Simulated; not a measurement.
# TiBi2Cl6, RPBE +U: a self-consistent calculation at fixed positions

Program: an electronic-structure code (development build), plane waves with its own PAW datasets. The cell is a crystal's, with a point defect. It was generated, and needn't be a real material.

## Input

Lengths are in Å, energies in eV and positions fractional. Keys for the starting density, mixing and convergence are left out.

```yaml
crystal:
  lattice:
    - [-0.031945, 4.96361, 4.904043]
    - [4.914123, -0.037868, 4.909966]
    - [4.871675, 4.927085, 0.00458]
  atoms:
    - { symbol: Ti, position: [0.00562, 0.006535, 0.98506] }
    - { symbol: Bi, position: [0.241585, 0.257772, 0.244391] }
    - { symbol: Cl, position: [0.749445, 0.746604, 0.746856] }
    - { symbol: Bi, position: [0.770272, 0.23412, 0.242904] }
    - { symbol: Cl, position: [0.221687, 0.759277, 0.240539] }
    - { symbol: Cl, position: [0.22934, 0.783767, 0.774261] }
    - { symbol: Cl, position: [0.76595, 0.246742, 0.780118] }
    - { symbol: Cl, position: [0.251924, 0.233167, 0.751399] }
    - { symbol: Cl, position: [0.77959, 0.777211, 0.223904] }
kpoints:
  mp_grid: { grid: [3, 3, 3], shift: [0.0, 0.0, 0.0] }
magnetization:
  spin_polarized: false
scf:
  occupations: { method: tetrahedron }
  lower_state_search: "off"
hamiltonian:
  pseudopotentials: { kind: paw }
  xc: rpbe
  hubbard:
    projectors: all-electron-ortho-atomic
    sites: [{ species: Ti, l: d, u_eff: 2.68 }]
basis:
  ecutwfc: 420
```

## Result

- Free energy: -33829.1266 eV per cell, -3758.7918 eV per atom (its zero depends on the PAW datasets)
- Valence electrons: 84
- k-points at the start of the run: 14
- Spin: not polarised

Electrons near each atom are the smooth valence density's integral over a sphere (radii in Å: Ti 1.40, Bi 1.40, Cl 1.28). The spheres may overlap, only waves up to 11 Å⁻¹ are summed, and the values aren't ionic charges.

| Atom | Electrons |
|---|---|
| Ti 1 | 11.74 |
| Bi 2 | 12.45 |
| Cl 3 | 6.11 |
| Bi 4 | 12.79 |
| Cl 5 | 6.21 |
| Cl 6 | 6.30 |
| Cl 7 | 6.26 |
| Cl 8 | 6.22 |
| Cl 9 | 6.26 |

Eigenvalues of the Hubbard occupation matrices (for one spin):

- Ti 1 3d: 0.16 0.18 0.21 0.33 0.47

Long-wave Fourier components of the smooth valence density, as its integral over the cell times exp(-iG·r), in electrons:

| h k l | d, Å | Re | Im |
|---|---|---|---|
| 0 1 0 | 5.721 | 13.8 | -12.7 |
| 1 0 0 | 5.712 | 15.6 | -0.11 |
| 1 1 1 | 5.663 | 15.5 | -0.58 |
| 0 0 1 | 5.656 | 14.1 | -11.3 |
| 1 0 1 | 4.964 | 9.93 | -1.59 |
| 0 1 1 | 4.908 | -1.88 | 0.30 |
| 1 1 0 | 4.905 | 9.76 | -0.05 |
| 1 -1 0 | 3.517 | 8.60 | 0.53 |
| 0 1 -1 | 3.489 | 18.3 | -1.05 |
| 2 1 1 | 3.488 | 18.1 | 0.74 |
| 1 2 1 | 3.473 | 8.65 | 0.96 |
| 1 0 -1 | 3.466 | 8.42 | 1.78 |
| 1 1 2 | 3.464 | 8.81 | 3.90 |
| 1 -1 1 | 3.000 | 9.23 | 0.99 |

This state isn't known to be the ground state.
